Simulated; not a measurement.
# HgPd2I4, a composed functional: a self-consistent calculation at fixed positions

Program: an electronic-structure code (development build), plane waves with its own PAW datasets. The cell is a known structure type with other elements put in, at an estimated volume. It was generated, and needn't be a real material.

## Input

Lengths are in Å, energies in eV and positions fractional. Keys for the starting density, mixing and convergence are left out.

```yaml
crystal:
  lattice:
    - [0.0, 6.227712, 0.0]
    - [6.227712, 0.0, 0.0]
    - [3.113856, 3.113856, -6.22722]
  atoms:
    - { symbol: Hg, position: [0.0, 0.0, 0.0] }
    - { symbol: Pd, position: [0.5, 0.5, 0.0] }
    - { symbol: I, position: [0.37, 0.39, 0.74] }
    - { symbol: I, position: [0.61, 0.11, 0.26] }
    - { symbol: I, position: [0.89, 0.87, 0.74] }
    - { symbol: I, position: [0.13, 0.63, 0.26] }
    - { symbol: Pd, position: [0.75, 0.25, 0.5] }
kpoints:
  mp_grid: { grid: [2, 2, 2], shift: [0, 0, 0] }
magnetization:
  spin_polarized: false
scf:
  occupations: { method: fermi_dirac }
hamiltonian:
  pseudopotentials: { kind: paw }
  xc: { preset: r2scan0, exx: 0.375 }
basis:
  ecutwfc: 500
```

## Result

The hybrid ran on the mesh above. Its free energy and density were then corrected to a 3×3×3 mesh, by adding the change that an r2SCAN run showed between the two meshes.

- Free energy: -57905.0701 eV per cell, -8272.1529 eV per atom (its zero depends on the PAW datasets)
- Valence electrons: 124
- k-points at the start of the run: 4
- Spin: not polarised

Electrons near each atom are the smooth valence density's integral over a sphere (radii in Å: Hg 1.40, Pd 1.40, I 1.40). The spheres may overlap, only waves up to 11 Å⁻¹ are summed, and the values aren't ionic charges.

| Atom | Electrons |
|---|---|
| Hg 1 | 18.63 |
| Pd 2 | 17.25 |
| I 3 | 15.10 |
| I 4 | 15.10 |
| I 5 | 15.10 |
| I 6 | 15.10 |
| Pd 7 | 17.21 |

Long-wave Fourier components of the smooth valence density, as its integral over the cell times exp(-iG·r), in electrons:

| h k l | d, Å | Re | Im |
|---|---|---|---|
| 0 0 1 | 6.227 | 13.9 | 0.00 |
| 0 1 0 | 5.570 | 1.34 | -13.1 |
| 0 1 1 | 5.570 | 1.34 | 13.1 |
| 1 0 0 | 5.570 | 1.34 | 13.1 |
| 1 0 1 | 5.570 | 1.34 | -13.1 |
| 1 1 1 | 4.404 | 15.4 | 0.00 |
| 1 -1 0 | 4.404 | 15.4 | 0.00 |
| 1 1 0 | 3.595 | 40.7 | 46.0 |
| 1 1 2 | 3.595 | 40.7 | -46.0 |
| 1 -1 1 | 3.595 | 40.7 | 46.0 |
| 1 -1 -1 | 3.595 | 40.7 | -46.0 |
| 0 1 2 | 3.454 | 0.87 | -14.6 |
| 0 1 -1 | 3.454 | 0.87 | 14.6 |
| 1 0 2 | 3.454 | 0.87 | 14.6 |

This state isn't known to be the ground state.
